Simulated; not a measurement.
# Ti2Sm2Ge, PBE: a self-consistent calculation at fixed positions

Program: an electronic-structure code (development build), plane waves with its own PAW datasets. The cell is a crystal's, with a point defect. It was generated, and needn't be a real material.

## Input

Lengths are in Å, energies in eV and positions fractional. Keys for the starting density, mixing and convergence are left out.

```yaml
crystal:
  lattice:
    - [4.172835, 0.005609, -0.000613]
    - [0.005609, 4.180661, 0.066105]
    - [-0.001165, 0.125705, 7.858378]
  atoms:
    - { symbol: Ti, position: [0.817952, 0.225092, 0.995675] }
    - { symbol: Ti, position: [0.222945, 0.788922, 0.982717] }
    - { symbol: Sm, position: [0.232074, 0.242322, 0.687781] }
    - { symbol: Sm, position: [0.694744, 0.775137, 0.365033] }
    - { symbol: Ge, position: [0.253003, 0.239747, 0.286845] }
kpoints:
  mp_grid: { grid: [4, 4, 3], shift: [0.5, 0.5, 0.5] }
magnetization:
  spin_polarized: false
scf:
  occupations: { method: fermi_dirac }
  lower_state_search: "off"
hamiltonian:
  pseudopotentials: { kind: paw }
  xc: pbe
basis:
  ecutwfc: 420
```

## Result

- Free energy: -25773.5215 eV per cell, -5154.7043 eV per atom (its zero depends on the PAW datasets)
- Energy extrapolated to zero smearing: -25772.6711 eV per cell
- Valence electrons: 70
- k-points at the start of the run: 24
- Spin: not polarised

Electrons near each atom are the smooth valence density's integral over a sphere (radii in Å: Ti 1.40, Sm 1.40, Ge 1.40). The spheres may overlap, only waves up to 11 Å⁻¹ are summed, and the values aren't ionic charges.

| Atom | Electrons |
|---|---|
| Ti 1 | 10.75 |
| Ti 2 | 10.75 |
| Sm 3 | 13.74 |
| Sm 4 | 13.71 |
| Ge 5 | 12.98 |

Long-wave Fourier components of the smooth valence density, as its integral over the cell times exp(-iG·r), in electrons:

| h k l | d, Å | Re | Im |
|---|---|---|---|
| 0 0 1 | 7.855 | 4.06 | -8.83 |
| 0 1 0 | 4.179 | 6.74 | -11.6 |
| 1 0 0 | 4.173 | 2.57 | -12.7 |
| 0 0 2 | 3.928 | -1.81 | 10.7 |
| 0 1 1 | 3.739 | 8.07 | -1.70 |
| 1 0 -1 | 3.686 | 0.00 | -4.79 |
| 1 0 1 | 3.685 | 13.8 | 3.63 |
| 0 1 -1 | 3.642 | -3.94 | 0.67 |
| 1 1 0 | 2.957 | -12.4 | -5.87 |
| 1 -1 0 | 2.949 | 13.2 | 4.87 |
| 0 1 2 | 2.909 | -9.12 | 14.8 |
| 1 0 -2 | 2.861 | 12.0 | 15.9 |
| 1 0 2 | 2.860 | -4.14 | 9.67 |
| 0 1 -2 | 2.818 | 12.2 | 11.0 |

This state isn't known to be the ground state.
